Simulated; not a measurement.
# Gd4H2Si4C2, PBE: a self-consistent calculation at fixed positions

Program: an electronic-structure code (development build), plane waves with its own PAW datasets. The cell is a known structure type with other elements put in, at an estimated volume. It was generated, and needn't be a real material.

## Input

Lengths are in Å, energies in eV and positions fractional. Keys for the starting density, mixing and convergence are left out.

```yaml
crystal:
  lattice:
    - [6.848146, 0.0, 0.0]
    - [0.0, 6.848146, 0.0]
    - [0.0, 0.0, 4.114076]
  atoms:
    - { symbol: Gd, position: [0.17667, 0.67667, 0.5] }
    - { symbol: Gd, position: [0.32333, 0.17667, 0.5] }
    - { symbol: Gd, position: [0.82333, 0.32333, 0.5] }
    - { symbol: Gd, position: [0.67667, 0.82333, 0.5] }
    - { symbol: H, position: [0.0, 0.0, 0.0] }
    - { symbol: H, position: [0.5, 0.5, 0.0] }
    - { symbol: Si, position: [0.37504, 0.87504, 0.0] }
    - { symbol: Si, position: [0.12496, 0.37504, 0.0] }
    - { symbol: Si, position: [0.62496, 0.12496, 0.0] }
    - { symbol: Si, position: [0.87504, 0.62496, 0.0] }
    - { symbol: C, position: [0.0, 0.0, 0.5] }
    - { symbol: C, position: [0.5, 0.5, 0.5] }
kpoints:
  mp_grid: { grid: [3, 3, 5], shift: [0.5, 0.5, 0.5] }
magnetization:
  spin_polarized: false
scf:
  occupations: { method: gaussian, width: 0.1106 }
  lower_state_search: "off"
hamiltonian:
  pseudopotentials: { kind: paw }
  xc: pbe
basis:
  ecutwfc: 420
```

## Result

- Free energy: -40372.6522 eV per cell, -3364.3877 eV per atom (its zero depends on the PAW datasets)
- Energy extrapolated to zero smearing: -40372.2772 eV per cell
- Valence electrons: 98
- k-points at the start of the run: 9
- Spin: not polarised

Electrons near each atom are the smooth valence density's integral over a sphere (radii in Å: Gd 1.40, H 0.66, Si 1.40, C 1.06). The spheres may overlap, only waves up to 11 Å⁻¹ are summed, and the values aren't ionic charges.

| Atom | Electrons |
|---|---|
| Gd 1 | 16.02 |
| Gd 2 | 16.02 |
| Gd 3 | 16.02 |
| Gd 4 | 16.02 |
| H 5 | 0.43 |
| H 6 | 0.43 |
| Si 7 | 3.37 |
| Si 8 | 3.37 |
| Si 9 | 3.37 |
| Si 10 | 3.37 |
| C 11 | 3.38 |
| C 12 | 3.38 |

Long-wave Fourier components of the smooth valence density, as its integral over the cell times exp(-iG·r), in electrons:

| h k l | d, Å | Re | Im |
|---|---|---|---|
| 1 1 0 | 4.842 | -8.05 | 0.00 |
| 1 -1 0 | 4.842 | -8.05 | 0.00 |
| 0 0 1 | 4.114 | -49.0 | 0.00 |
| 0 2 0 | 3.424 | -21.6 | 0.00 |
| 2 0 0 | 3.424 | -21.6 | 0.00 |
| 1 1 1 | 3.135 | 2.47 | 0.00 |
| 1 1 -1 | 3.135 | 2.47 | 0.00 |
| 1 -1 1 | 3.135 | 2.47 | 0.00 |
| 1 -1 -1 | 3.135 | 2.47 | 0.00 |
| 1 2 0 | 3.063 | -27.2 | 0.00 |
| 1 -2 0 | 3.063 | 27.2 | 0.00 |
| 2 1 0 | 3.063 | 27.2 | 0.00 |
| 2 -1 0 | 3.063 | -27.2 | 0.00 |
| 0 2 1 | 2.632 | 19.6 | 0.00 |

This state isn't known to be the ground state.
